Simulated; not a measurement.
# La2S2F2, r2SCAN: a self-consistent calculation at fixed positions

Program: an electronic-structure code (development build), plane waves with its own PAW datasets. The cell is strained, with displaced atoms. It was generated, and needn't be a real material.

## Input

Lengths are in Å, energies in eV and positions fractional. Keys for the starting density, mixing and convergence are left out.

```yaml
crystal:
  lattice:
    - [4.105504, 0.004429, -0.044056]
    - [0.004429, 3.964062, -0.06345]
    - [-0.076307, -0.1099, 7.199999]
  atoms:
    - { symbol: La, position: [0.228591, 0.229172, 0.239372] }
    - { symbol: La, position: [0.747867, 0.739613, 0.774099] }
    - { symbol: S, position: [0.260601, 0.255373, 0.661591] }
    - { symbol: S, position: [0.758902, 0.737872, 0.335034] }
    - { symbol: F, position: [0.738888, 0.256553, 0.998578] }
    - { symbol: F, position: [0.241383, 0.764102, 0.001145] }
kpoints:
  mp_grid: { grid: [5, 5, 3], shift: [0.5, 0.0, 0.0] }
magnetization:
  spin_polarized: false
scf:
  occupations: { method: cold, width: 0.0168 }
  lower_state_search: "off"
hamiltonian:
  pseudopotentials: { kind: paw }
  xc: r2scan
basis:
  ecutwfc: 500
```

## Result

- Free energy: -15975.2186 eV per cell, -2662.5364 eV per atom (its zero depends on the PAW datasets)
- Energy extrapolated to zero smearing: -15975.2186 eV per cell
- Valence electrons: 48
- k-points at the start of the run: 38
- Spin: not polarised

Electrons near each atom are the smooth valence density's integral over a sphere (radii in Å: La 1.40, S 1.32, F 0.96). The spheres may overlap, only waves up to 11 Å⁻¹ are summed, and the values aren't ionic charges.

| Atom | Electrons |
|---|---|
| La 1 | 8.08 |
| La 2 | 8.07 |
| S 3 | 5.43 |
| S 4 | 5.44 |
| F 5 | 6.74 |
| F 6 | 6.74 |

Long-wave Fourier components of the smooth valence density, as its integral over the cell times exp(-iG·r), in electrons:

| h k l | d, Å | Re | Im |
|---|---|---|---|
| 0 0 1 | 7.196 | 9.87 | -0.13 |
| 1 0 0 | 4.105 | 0.59 | 0.04 |
| 0 1 0 | 3.963 | 0.23 | 0.00 |
| 1 0 -1 | 3.599 | 4.23 | 1.66 |
| 0 0 2 | 3.598 | -1.43 | 0.81 |
| 1 0 1 | 3.533 | -4.20 | -0.65 |
| 0 1 -1 | 3.518 | 4.43 | 1.34 |
| 0 1 1 | 3.426 | -3.34 | -0.38 |
| 1 1 0 | 2.853 | -1.34 | -1.05 |
| 1 -1 0 | 2.849 | 1.52 | -1.95 |
| 1 0 -2 | 2.735 | 5.11 | -0.18 |
| 0 1 -2 | 2.706 | 5.26 | 0.20 |
| 1 1 -1 | 2.687 | 12.7 | -0.22 |
| 1 0 2 | 2.678 | -5.81 | 0.17 |

This state isn't known to be the ground state.
